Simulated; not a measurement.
# Ir2Ga2Zn, PBE: a self-consistent calculation at fixed positions

Program: an electronic-structure code (development build), plane waves with its own PAW datasets. The cell is a known structure type with other elements put in, then strained and with its atoms displaced. It was generated, and needn't be a real material.

## Input

Lengths are in Å, energies in eV and positions fractional. Keys for the starting density, mixing and convergence are left out.

```yaml
crystal:
  lattice:
    - [0.025565, 3.270674, -0.006097]
    - [3.262991, 0.025565, 0.006413]
    - [1.63062, 1.661104, -6.95459]
  atoms:
    - { symbol: Ir, position: [0.317464, 0.394107, 0.263982], spin: 1.0 }
    - { symbol: Ir, position: [0.672804, 0.617748, 0.736385], spin: 1.0 }
    - { symbol: Ga, position: [0.757266, 0.25638, 0.488339] }
    - { symbol: Ga, position: [0.243125, 0.745448, 0.491942] }
    - { symbol: Zn, position: [0.014922, 0.973626, 0.9984] }
kpoints:
  mp_grid: { grid: [6, 6, 3], shift: [0.5, 0.5, 0.0] }
magnetization:
  spin_polarized: true
scf:
  occupations: { method: fermi_dirac }
hamiltonian:
  pseudopotentials: { kind: paw }
  xc: pbe
basis:
  ecutwfc: 420
```

## Result

- Free energy: -34752.0439 eV per cell, -6950.4088 eV per atom (its zero depends on the PAW datasets)
- Energy extrapolated to zero smearing: -34752.0206 eV per cell
- Valence electrons: 72
- k-points at the start of the run: 54
- Spin: collinear, with every site's spin moment under 0.01 μB

Electrons near each atom are the smooth valence density's integral over a sphere (radii in Å: Ir 1.40, Ga 1.40, Zn 1.40). The spheres may overlap, only waves up to 11 Å⁻¹ are summed, and the values aren't ionic charges.

| Atom | Electrons |
|---|---|
| Ir 1 | 16.42 |
| Ir 2 | 16.15 |
| Ga 3 | 13.77 |
| Ga 4 | 13.76 |
| Zn 5 | 11.05 |

Long-wave Fourier components of the smooth valence density, as its integral over the cell times exp(-iG·r), in electrons:

| h k l | d, Å | Re | Im |
|---|---|---|---|
| 0 0 1 | 6.955 | -15.5 | -1.36 |
| 0 0 2 | 3.477 | 6.13 | 2.67 |
| 1 0 1 | 3.186 | -10.0 | -1.29 |
| 1 0 0 | 3.181 | 0.33 | -1.13 |
| 0 1 0 | 3.179 | -8.13 | 2.03 |
| 0 1 1 | 3.174 | -3.10 | 2.05 |
| 1 0 2 | 2.677 | 18.7 | -0.23 |
| 0 1 -1 | 2.673 | 21.2 | 0.70 |
| 1 0 -1 | 2.668 | 23.3 | -0.23 |
| 0 1 2 | 2.663 | 22.7 | 0.82 |
| 1 1 1 | 2.328 | 6.12 | -0.38 |
| 0 0 3 | 2.318 | -3.86 | -2.66 |
| 1 -1 0 | 2.292 | 4.52 | -0.99 |
| 1 1 0 | 2.208 | 18.3 | 0.43 |

This state isn't known to be the ground state.
